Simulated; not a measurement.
# Cr2Cl2O2, a composed functional: a self-consistent calculation at fixed positions

Program: an electronic-structure code (development build), plane waves with its own PAW datasets. The cell is a known structure type with other elements put in, at an estimated volume. It was generated, and needn't be a real material.

## Input

Lengths are in Å, energies in eV and positions fractional. Keys for the starting density, mixing and convergence are left out.

```yaml
crystal:
  lattice:
    - [3.751012, 0.0, 0.0]
    - [0.0, 7.856286, 0.0]
    - [0.0, 0.0, 3.276678]
  atoms:
    - { symbol: Cr, position: [0.25, 0.11568, 0.75], spin: 3.0 }
    - { symbol: Cr, position: [0.75, 0.88432, 0.25], spin: 3.0 }
    - { symbol: Cl, position: [0.25, 0.33003, 0.25], spin: 0.0 }
    - { symbol: Cl, position: [0.75, 0.66997, 0.75], spin: 0.0 }
    - { symbol: O, position: [0.25, 0.95168, 0.25], spin: 0.0 }
    - { symbol: O, position: [0.75, 0.04832, 0.75], spin: 0.0 }
kpoints:
  mp_grid: { grid: [3, 1, 3], shift: [0, 0, 0] }
magnetization:
  spin_polarized: true
scf:
  occupations: { method: fermi_dirac, width: 0.0509 }
hamiltonian:
  pseudopotentials: { kind: paw }
  xc: { exchange: pbe, correlation: pbe, exx: { coeff: 0.338 } }
basis:
  ecutwfc: 420
```

## Result

The hybrid ran on the mesh above. Its free energy and density were then corrected to a 5×3×6 mesh, by adding the change that a PBE run showed between the two meshes.

- Free energy: -10056.1621 eV per cell, -1676.0270 eV per atom (its zero depends on the PAW datasets)
- Valence electrons: 54
- k-points at the start of the run: 4
- Spin: collinear
- Total spin moment of the cell: about 6.0 μB

Electrons near each atom are the smooth valence density's integral over a sphere (radii in Å: Cr 1.40, Cl 1.28, O 0.95). The spheres may overlap, only waves up to 11 Å⁻¹ are summed, and the values aren't ionic charges. The spin moments are the program's own, from other spheres that don't overlap.

| Atom | Electrons | Spin moment, μB |
|---|---|---|
| Cr 1 | 13.66 | 2.48 |
| Cr 2 | 13.66 | 2.48 |
| Cl 3 | 6.30 | -0.02 |
| Cl 4 | 6.30 | -0.02 |
| O 5 | 5.82 | 0.00 |
| O 6 | 5.82 | 0.00 |

Long-wave Fourier components of the smooth valence density, as its integral over the cell times exp(-iG·r), in electrons:

| h k l | d, Å | Re | Im |
|---|---|---|---|
| 0 1 0 | 7.856 | 24.2 | 0.00 |
| 0 2 0 | 3.928 | 5.80 | 0.00 |
| 1 1 0 | 3.385 | -17.4 | 0.00 |
| 1 -1 0 | 3.385 | 17.4 | 0.00 |
| 0 1 1 | 3.024 | 8.71 | 0.00 |
| 0 1 -1 | 3.024 | -8.71 | 0.00 |
| 1 2 0 | 2.713 | -7.39 | 0.00 |
| 1 -2 0 | 2.713 | 7.39 | 0.00 |
| 0 3 0 | 2.619 | 1.03 | 0.00 |
| 0 2 1 | 2.516 | 25.1 | 0.00 |
| 0 2 -1 | 2.516 | -25.1 | 0.00 |
| 1 0 1 | 2.468 | 3.29 | 0.00 |
| 1 0 -1 | 2.468 | -3.29 | 0.00 |
| 1 1 1 | 2.354 | 6.55 | 0.00 |

This state isn't known to be the ground state.
